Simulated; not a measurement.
# In2Ge2O7, revPBE: a self-consistent calculation at fixed positions

Program: an electronic-structure code (development build), plane waves with its own PAW datasets. The cell is a known structure type with other elements put in, then strained and with its atoms displaced. It was generated, and needn't be a real material.

## Input

Lengths are in Å, energies in eV and positions fractional. Keys for the starting density, mixing and convergence are left out.

```yaml
crystal:
  lattice:
    - [3.279533, 4.30532, 0.054532]
    - [3.316499, -4.333787, -0.015236]
    - [1.022067, -0.041728, -4.500674]
  atoms:
    - { symbol: In, position: [0.298274, 0.67888, 0.999357] }
    - { symbol: In, position: [0.687979, 0.305031, 0.989542] }
    - { symbol: Ge, position: [0.210936, 0.217064, 0.585623] }
    - { symbol: Ge, position: [0.788819, 0.782796, 0.392292] }
    - { symbol: O, position: [0.995398, 0.004238, 0.500151] }
    - { symbol: O, position: [0.37662, 0.394992, 0.289484] }
    - { symbol: O, position: [0.596471, 0.611048, 0.706686] }
    - { symbol: O, position: [0.37669, 0.086001, 0.786347] }
    - { symbol: O, position: [0.925504, 0.612767, 0.220791] }
    - { symbol: O, position: [0.606931, 0.931583, 0.24123] }
    - { symbol: O, position: [0.072823, 0.396118, 0.809628] }
kpoints:
  mp_grid: { grid: [4, 4, 4], shift: [0.5, 0.0, 0.0] }
magnetization:
  spin_polarized: false
scf:
  occupations: { method: fermi_dirac }
  lower_state_search: "off"
hamiltonian:
  pseudopotentials: { kind: paw }
  xc: revpbe
basis:
  ecutwfc: 420
```

## Result

- Free energy: -23781.5752 eV per cell, -2161.9614 eV per atom (its zero depends on the PAW datasets)
- Energy extrapolated to zero smearing: -23781.5752 eV per cell
- Valence electrons: 96
- k-points at the start of the run: 32
- Spin: not polarised

Electrons near each atom are the smooth valence density's integral over a sphere (radii in Å: In 1.40, Ge 1.40, O 0.95). The spheres may overlap, only waves up to 11 Å⁻¹ are summed, and the values aren't ionic charges.

| Atom | Electrons |
|---|---|
| In 1 | 11.72 |
| In 2 | 11.60 |
| Ge 3 | 17.26 |
| Ge 4 | 17.28 |
| O 5 | 6.23 |
| O 6 | 6.01 |
| O 7 | 5.90 |
| O 8 | 5.95 |
| O 9 | 5.98 |
| O 10 | 5.95 |
| O 11 | 5.86 |

Long-wave Fourier components of the smooth valence density, as its integral over the cell times exp(-iG·r), in electrons:

| h k l | d, Å | Re | Im |
|---|---|---|---|
| 0 1 0 | 5.175 | -5.04 | -0.68 |
| 1 0 0 | 5.152 | -2.70 | -1.24 |
| 0 0 1 | 4.506 | -2.79 | -1.04 |
| 1 -1 0 | 4.319 | 16.0 | 0.97 |
| 0 1 1 | 3.756 | 2.53 | -1.15 |
| 1 0 1 | 3.703 | 4.10 | -1.37 |
| 1 1 0 | 3.220 | -13.9 | 1.84 |
| 1 0 -1 | 3.148 | -25.3 | 0.23 |
| 1 -1 -1 | 3.144 | -36.4 | 0.23 |
| 0 1 -1 | 3.127 | -28.4 | 0.13 |
| 1 -1 1 | 3.093 | -35.1 | -1.23 |
| 1 1 1 | 2.937 | 37.0 | 3.77 |
| 1 -2 0 | 2.633 | 11.7 | -1.06 |
| 2 -1 0 | 2.624 | 12.1 | -0.89 |

This state isn't known to be the ground state.
